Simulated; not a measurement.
# Sm4Ni4Al16, LDA: a self-consistent calculation at fixed positions

Program: an electronic-structure code (development build), plane waves with its own PAW datasets. The cell is a slab in vacuum. It was generated, and needn't be a real material.

## Input

Lengths are in Å, energies in eV and positions fractional. Keys for the starting density, mixing and convergence are left out.

```yaml
crystal:
  lattice:
    - [6.740759, 0.0, 0.0]
    - [0.004697, -8.204071, 0.0]
    - [0.0, 0.0, 17.508936]
  atoms:
    - { symbol: Sm, position: [0.751848, 0.270332, 0.07188] }
    - { symbol: Sm, position: [0.76283, 0.398862, 0.298316] }
    - { symbol: Sm, position: [0.24108, 0.832765, 0.125529] }
    - { symbol: Sm, position: [0.254316, 0.973858, 0.335183] }
    - { symbol: Ni, position: [0.758692, 0.61869, 0.140128] }
    - { symbol: Ni, position: [0.778603, 0.766192, 0.39094] }
    - { symbol: Ni, position: [0.229362, 0.458774, 0.041482] }
    - { symbol: Ni, position: [0.235679, 0.59832, 0.26939] }
    - { symbol: Al, position: [0.938916, 0.61802, 0.0172] }
    - { symbol: Al, position: [0.930143, 0.769424, 0.24719] }
    - { symbol: Al, position: [0.44827, 0.469063, 0.173856] }
    - { symbol: Al, position: [0.451065, 0.621587, 0.394546] }
    - { symbol: Al, position: [0.037544, 0.470362, 0.167581] }
    - { symbol: Al, position: [0.069149, 0.587453, 0.387352] }
    - { symbol: Al, position: [0.532695, 0.626933, 0.018446] }
    - { symbol: Al, position: [0.548772, 0.74873, 0.259965] }
    - { symbol: Al, position: [0.708209, 0.904762, 0.104871] }
    - { symbol: Al, position: [0.766824, 0.065286, 0.327995] }
    - { symbol: Al, position: [0.25977, 0.182641, 0.07661] }
    - { symbol: Al, position: [0.260353, 0.3085, 0.308722] }
    - { symbol: Al, position: [0.009663, 0.111687, 0.206522] }
    - { symbol: Al, position: [0.012136, 0.266079, 0.43611] }
    - { symbol: Al, position: [0.511487, 0.111241, 0.191423] }
    - { symbol: Al, position: [0.487149, 0.252806, 0.431449] }
kpoints:
  mp_grid: { grid: [3, 3, 1], shift: [0.0, 0.0, 0.0] }
magnetization:
  spin_polarized: false
scf:
  occupations: { method: fermi_dirac }
  lower_state_search: "off"
hamiltonian:
  pseudopotentials: { kind: paw }
  xc: lda
basis:
  ecutwfc: 420
```

## Result

- Free energy: -63475.0200 eV per cell, -2644.7925 eV per atom (its zero depends on the PAW datasets)
- Energy extrapolated to zero smearing: -63473.2370 eV per cell
- Valence electrons: 184
- k-points at the start of the run: 5
- Spin: not polarised

Electrons near each atom are the smooth valence density's integral over a sphere (radii in Å: Sm 1.40, Ni 1.38, Al 1.40). The spheres may overlap, only waves up to 11 Å⁻¹ are summed, and the values aren't ionic charges.

| Atom | Electrons |
|---|---|
| Sm 1 | 13.73 |
| Sm 2 | 13.80 |
| Sm 3 | 13.74 |
| Sm 4 | 13.76 |
| Ni 5 | 17.91 |
| Ni 6 | 17.39 |
| Ni 7 | 17.61 |
| Ni 8 | 17.96 |
| Al 9 | 1.99 |
| Al 10 | 2.19 |
| Al 11 | 2.15 |
| Al 12 | 2.02 |
| Al 13 | 2.29 |
| Al 14 | 2.16 |
| Al 15 | 1.92 |
| Al 16 | 2.18 |
| Al 17 | 1.99 |
| Al 18 | 2.00 |
| Al 19 | 2.00 |
| Al 20 | 2.13 |
| Al 21 | 2.02 |
| Al 22 | 1.77 |
| Al 23 | 2.06 |
| Al 24 | 1.77 |

Long-wave Fourier components of the smooth valence density, as its integral over the cell times exp(-iG·r), in electrons:

| h k l | d, Å | Re | Im |
|---|---|---|---|
| 0 0 1 | 17.509 | 27.9 | -125 |
| 0 0 2 | 8.755 | -15.6 | -9.70 |
| 0 1 0 | 8.204 | -37.9 | 24.8 |
| 0 1 1 | 7.429 | -0.47 | 12.1 |
| 0 1 -1 | 7.429 | -46.9 | -31.7 |
| 1 0 0 | 6.741 | 8.50 | -0.59 |
| 1 0 1 | 6.291 | 0.00 | -14.8 |
| 1 0 -1 | 6.291 | 0.34 | -3.57 |
| 0 1 2 | 5.986 | -5.99 | 1.68 |
| 0 1 -2 | 5.986 | 4.96 | -30.6 |
| 0 0 3 | 5.836 | 28.4 | -37.9 |
| 1 0 2 | 5.341 | -1.97 | 6.17 |
| 1 0 -2 | 5.341 | 1.54 | 3.77 |
| 1 1 0 | 5.210 | 1.15 | -4.75 |

This state isn't known to be the ground state.
